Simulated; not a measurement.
# CsGdS2, revPBE0: a self-consistent calculation at fixed positions

Program: an electronic-structure code (development build), plane waves with its own PAW datasets. The cell is strained, with displaced atoms. It was generated, and needn't be a real material.

## Input

Lengths are in Å, energies in eV and positions fractional. Keys for the starting density, mixing and convergence are left out.

```yaml
crystal:
  lattice:
    - [1.991065, 3.52298, -0.027575]
    - [-2.008663, 3.533141, 0.005889]
    - [-2.06793, 1.156728, 8.014606]
  atoms:
    - { symbol: Cs, position: [0.014919, 0.990657, 0.007176] }
    - { symbol: Gd, position: [0.514057, 0.015037, 0.489911], spin: 7.0 }
    - { symbol: S, position: [0.206774, 0.555921, 0.697755] }
    - { symbol: S, position: [0.760641, 0.480571, 0.302715] }
kpoints:
  mp_grid: { grid: [3, 3, 1], shift: [0, 0, 0] }
magnetization:
  spin_polarized: true
scf:
  occupations: { method: fermi_dirac }
hamiltonian:
  pseudopotentials: { kind: paw }
  xc: revpbe0
basis:
  ecutwfc: 420
```

## Result

The hybrid ran on the mesh above. Its free energy and density were then corrected to a 5×5×3 mesh, by adding the change that a revPBE run showed between the two meshes.

- Free energy: -16835.8651 eV per cell, -4208.9663 eV per atom (its zero depends on the PAW datasets)
- Valence electrons: 39
- k-points at the start of the run: 5
- Spin: collinear
- Total spin moment of the cell: about 7.0 μB

Electrons near each atom are the smooth valence density's integral over a sphere (radii in Å: Cs 1.40, Gd 1.40, S 1.32). The spheres may overlap, only waves up to 11 Å⁻¹ are summed, and the values aren't ionic charges. The spin moments are the program's own, from other spheres that don't overlap.

| Atom | Electrons | Spin moment, μB |
|---|---|---|
| Cs 1 | 6.74 | 0.00 |
| Gd 2 | 15.57 | 6.98 |
| S 3 | 5.39 | -0.03 |
| S 4 | 5.46 | -0.03 |

Long-wave Fourier components of the smooth valence density, as its integral over the cell times exp(-iG·r), in electrons:

| h k l | d, Å | Re | Im |
|---|---|---|---|
| 0 0 1 | 8.001 | -12.3 | -1.32 |
| 0 0 2 | 4.000 | 10.9 | 1.19 |
| 1 1 0 | 3.494 | -7.01 | 1.96 |
| 0 1 1 | 3.456 | -7.00 | 0.34 |
| 1 0 0 | 3.428 | -6.45 | 0.79 |
| 1 1 1 | 3.379 | 8.68 | -1.58 |
| 1 0 -1 | 3.350 | 8.49 | -2.56 |
| 0 1 0 | 3.338 | 8.66 | -0.13 |
| 1 1 -1 | 3.050 | 18.5 | -2.57 |
| 0 1 2 | 3.030 | 18.5 | -0.36 |
| 1 0 1 | 2.983 | 17.9 | -0.18 |
| 1 0 -2 | 2.837 | -4.71 | 2.36 |
| 1 1 2 | 2.834 | -4.51 | 0.20 |
| 0 1 -1 | 2.806 | -4.55 | 1.50 |

This state isn't known to be the ground state.
